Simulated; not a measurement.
# V3LaPd2, ωPBEh: a self-consistent calculation at fixed positions

Program: an electronic-structure code (development build), plane waves with its own PAW datasets. The cell is a known structure type with other elements put in, at an estimated volume. It was generated, and needn't be a real material.

## Input

Lengths are in Å, energies in eV and positions fractional. Keys for the starting density, mixing and convergence are left out.

```yaml
crystal:
  lattice:
    - [5.202378, 0.0, 0.0]
    - [-2.601189, 4.505392, 0.0]
    - [0.0, 0.0, 4.086142]
  atoms:
    - { symbol: V, position: [0.5, 0.0, 0.5], spin: 2.0 }
    - { symbol: V, position: [0.5, 0.5, 0.5], spin: -2.0 }
    - { symbol: V, position: [0.0, 0.5, 0.5], spin: 2.0 }
    - { symbol: La, position: [0.0, 0.0, 0.0] }
    - { symbol: Pd, position: [0.3333, 0.6667, 0.0], spin: -1.0 }
    - { symbol: Pd, position: [0.6666, 0.3333, 0.0], spin: 1.0 }
kpoints:
  mp_grid: { grid: [4, 4, 5], shift: [0, 0, 0] }
magnetization:
  spin_polarized: true
scf:
  occupations: { method: fermi_dirac }
hamiltonian:
  pseudopotentials: { kind: paw }
  xc: wpbeh
basis:
  ecutwfc: 420
```

## Result

- Free energy: -28930.9682 eV per cell, -4821.8280 eV per atom (its zero depends on the PAW datasets)
- Energy extrapolated to zero smearing: -28930.9120 eV per cell
- Valence electrons: 86
- k-points at the start of the run: 30
- Spin: collinear
- Total spin moment of the cell: about 3.5 μB

Electrons near each atom are the smooth valence density's integral over a sphere (radii in Å: V 1.40, La 1.40, Pd 1.40). The spheres may overlap, only waves up to 11 Å⁻¹ are summed, and the values aren't ionic charges. The spin moments are the program's own, from other spheres that don't overlap.

| Atom | Electrons | Spin moment, μB |
|---|---|---|
| V 1 | 12.55 | 2.14 |
| V 2 | 12.55 | -1.86 |
| V 3 | 12.55 | 2.14 |
| La 4 | 8.34 | 0.10 |
| Pd 5 | 17.84 | 0.08 |
| Pd 6 | 17.84 | 0.08 |

Long-wave Fourier components of the smooth valence density, as its integral over the cell times exp(-iG·r), in electrons:

| h k l | d, Å | Re | Im |
|---|---|---|---|
| 0 1 0 | 4.505 | -18.4 | 0.00 |
| 1 0 0 | 4.505 | -18.5 | 0.00 |
| 1 -1 0 | 4.505 | -18.4 | 0.00 |
| 0 0 1 | 4.086 | 4.25 | 0.00 |
| 0 1 1 | 3.027 | 0.74 | 0.00 |
| 0 1 -1 | 3.027 | 0.74 | 0.00 |
| 1 0 1 | 3.027 | 0.73 | 0.00 |
| 1 0 -1 | 3.027 | 0.73 | 0.00 |
| 1 -1 1 | 3.027 | 0.69 | 0.00 |
| 1 -1 -1 | 3.027 | 0.69 | 0.00 |
| 1 1 0 | 2.601 | 16.0 | 0.01 |
| 1 -2 0 | 2.601 | 16.2 | 0.01 |
| 2 -1 0 | 2.601 | 16.2 | 0.01 |
| 0 2 0 | 2.253 | 12.9 | 0.00 |

This state isn't known to be the ground state.
